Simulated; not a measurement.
# Ba4Sb4Zn2, r2SCAN: a self-consistent calculation at fixed positions

Program: an electronic-structure code (development build), plane waves with its own PAW datasets. The cell is strained, with displaced atoms. It was generated, and needn't be a real material.

## Input

Lengths are in Å, energies in eV and positions fractional. Keys for the starting density, mixing and convergence are left out.

```yaml
crystal:
  lattice:
    - [0.033902, -0.158248, 6.920423]
    - [7.064994, -3.552651, 3.576397]
    - [7.091476, 3.671312, -3.507553]
  atoms:
    - { symbol: Ba, position: [0.29426, 0.064912, 0.658952] }
    - { symbol: Ba, position: [0.703864, 0.935445, 0.341011] }
    - { symbol: Ba, position: [0.207021, 0.657363, 0.071401] }
    - { symbol: Ba, position: [0.795739, 0.343854, 0.942036] }
    - { symbol: Sb, position: [0.319752, 0.809097, 0.419748] }
    - { symbol: Sb, position: [0.700998, 0.179647, 0.588851] }
    - { symbol: Sb, position: [0.217625, 0.39799, 0.824141] }
    - { symbol: Sb, position: [0.770898, 0.608803, 0.161762] }
    - { symbol: Zn, position: [0.238444, 0.496389, 0.491991] }
    - { symbol: Zn, position: [0.731337, 0.509565, 0.492622] }
kpoints:
  mp_grid: { grid: [4, 3, 3], shift: [0.0, 0.0, 0.5] }
magnetization:
  spin_polarized: false
scf:
  occupations: { method: fermi_dirac }
  lower_state_search: "off"
hamiltonian:
  pseudopotentials: { kind: paw }
  xc: r2scan
basis:
  ecutwfc: 500
```

## Result

- Free energy: -56516.1082 eV per cell, -5651.6108 eV per atom (its zero depends on the PAW datasets)
- Energy extrapolated to zero smearing: -56516.1024 eV per cell
- Valence electrons: 124
- k-points at the start of the run: 19
- Spin: not polarised

Electrons near each atom are the smooth valence density's integral over a sphere (radii in Å: Ba 1.40, Sb 1.40, Zn 1.40). The spheres may overlap, only waves up to 11 Å⁻¹ are summed, and the values aren't ionic charges.

| Atom | Electrons |
|---|---|
| Ba 1 | 7.36 |
| Ba 2 | 7.36 |
| Ba 3 | 7.36 |
| Ba 4 | 7.35 |
| Sb 5 | 13.27 |
| Sb 6 | 13.23 |
| Sb 7 | 13.20 |
| Sb 8 | 13.23 |
| Zn 9 | 11.19 |
| Zn 10 | 11.25 |

Long-wave Fourier components of the smooth valence density, as its integral over the cell times exp(-iG·r), in electrons:

| h k l | d, Å | Re | Im |
|---|---|---|---|
| 0 1 1 | 7.077 | 24.3 | 0.92 |
| 0 0 1 | 6.361 | -26.0 | -0.43 |
| 0 1 0 | 6.274 | -26.7 | 1.24 |
| 1 1 0 | 6.238 | -0.95 | -1.03 |
| 1 0 -1 | 6.188 | 0.32 | -0.35 |
| 1 1 -1 | 5.058 | -0.44 | -0.04 |
| 1 0 0 | 4.830 | -5.30 | 0.61 |
| 1 0 -2 | 4.124 | -23.5 | 2.14 |
| 1 2 0 | 4.106 | 24.1 | 0.17 |
| 1 1 1 | 4.025 | -22.2 | -0.44 |
| 1 -1 -1 | 3.954 | 20.4 | -1.67 |
| 0 1 2 | 3.954 | -17.0 | -0.08 |
| 1 2 1 | 3.916 | -2.28 | 1.15 |
| 0 2 1 | 3.892 | -18.5 | 1.01 |

This state isn't known to be the ground state.
